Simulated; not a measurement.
# Cs2Cl6Au2, r2SCAN: a self-consistent calculation at fixed positions

Program: an electronic-structure code (development build), plane waves with its own PAW datasets. The cell is disordered. It was generated, and needn't be a real material.

## Input

Lengths are in Å, energies in eV and positions fractional. Keys for the starting density, mixing and convergence are left out.

```yaml
crystal:
  lattice:
    - [5.174119, 0.484386, -0.555116]
    - [-1.429583, 6.783303, 0.965822]
    - [1.396699, 0.604553, 7.201448]
  atoms:
    - { symbol: Cs, position: [0.261171, 0.088567, 0.086953] }
    - { symbol: Cs, position: [0.203101, 0.814286, 0.633068] }
    - { symbol: Cl, position: [0.776667, 0.027433, 0.838495] }
    - { symbol: Cl, position: [0.511052, 0.658151, 0.291788] }
    - { symbol: Cl, position: [0.021383, 0.325877, 0.665493] }
    - { symbol: Cl, position: [0.49601, 0.551589, 0.931354] }
    - { symbol: Au, position: [0.527876, 0.412144, 0.616601] }
    - { symbol: Cl, position: [0.822791, 0.373018, 0.033292] }
    - { symbol: Cl, position: [0.934264, 0.562081, 0.262334] }
    - { symbol: Au, position: [0.77912, 0.170601, 0.414083] }
kpoints:
  mp_grid: { grid: [4, 3, 3], shift: [0.5, 0.5, 0.5] }
magnetization:
  spin_polarized: false
scf:
  occupations: { method: gaussian, width: 0.0137 }
  lower_state_search: "off"
hamiltonian:
  pseudopotentials: { kind: paw }
  xc: r2scan
basis:
  ecutwfc: 500
```

## Result

- Free energy: -44201.7768 eV per cell, -4420.1777 eV per atom (its zero depends on the PAW datasets)
- Energy extrapolated to zero smearing: -44201.7764 eV per cell
- Valence electrons: 98
- k-points at the start of the run: 18
- Spin: not polarised

Electrons near each atom are the smooth valence density's integral over a sphere (radii in Å: Cs 1.40, Cl 1.28, Au 1.40). The spheres may overlap, only waves up to 11 Å⁻¹ are summed, and the values aren't ionic charges.

| Atom | Electrons |
|---|---|
| Cs 1 | 6.71 |
| Cs 2 | 6.70 |
| Cl 3 | 6.23 |
| Cl 4 | 6.15 |
| Cl 5 | 6.23 |
| Cl 6 | 6.20 |
| Au 7 | 17.67 |
| Cl 8 | 6.21 |
| Cl 9 | 6.16 |
| Au 10 | 17.68 |

Long-wave Fourier components of the smooth valence density, as the integral over the cell of the density times exp(-iG·r), in electrons:

| h k l | d, Å | Re | Im |
|---|---|---|---|
| 0 0 1 | 7.196 | -16.5 | 4.06 |
| 0 1 0 | 6.816 | -13.5 | -22.7 |
| 0 1 1 | 5.497 | 6.04 | 5.47 |
| 1 0 0 | 5.149 | -8.70 | 19.0 |
| 0 1 -1 | 4.537 | 0.16 | 14.7 |
| 1 0 1 | 4.439 | 10.2 | -15.8 |
| 1 -1 0 | 4.431 | -4.24 | 2.32 |
| 1 0 -1 | 3.974 | -2.35 | -1.20 |
| 1 1 0 | 3.847 | 30.5 | -3.49 |
| 1 -1 -1 | 3.813 | 3.05 | -13.3 |
| 1 -1 1 | 3.735 | 7.94 | 8.47 |
| 1 1 1 | 3.705 | -25.6 | -1.11 |
| 0 0 2 | 3.598 | 4.08 | -4.59 |
| 0 1 2 | 3.465 | 0.94 | 2.15 |

This state isn't known to be the ground state.
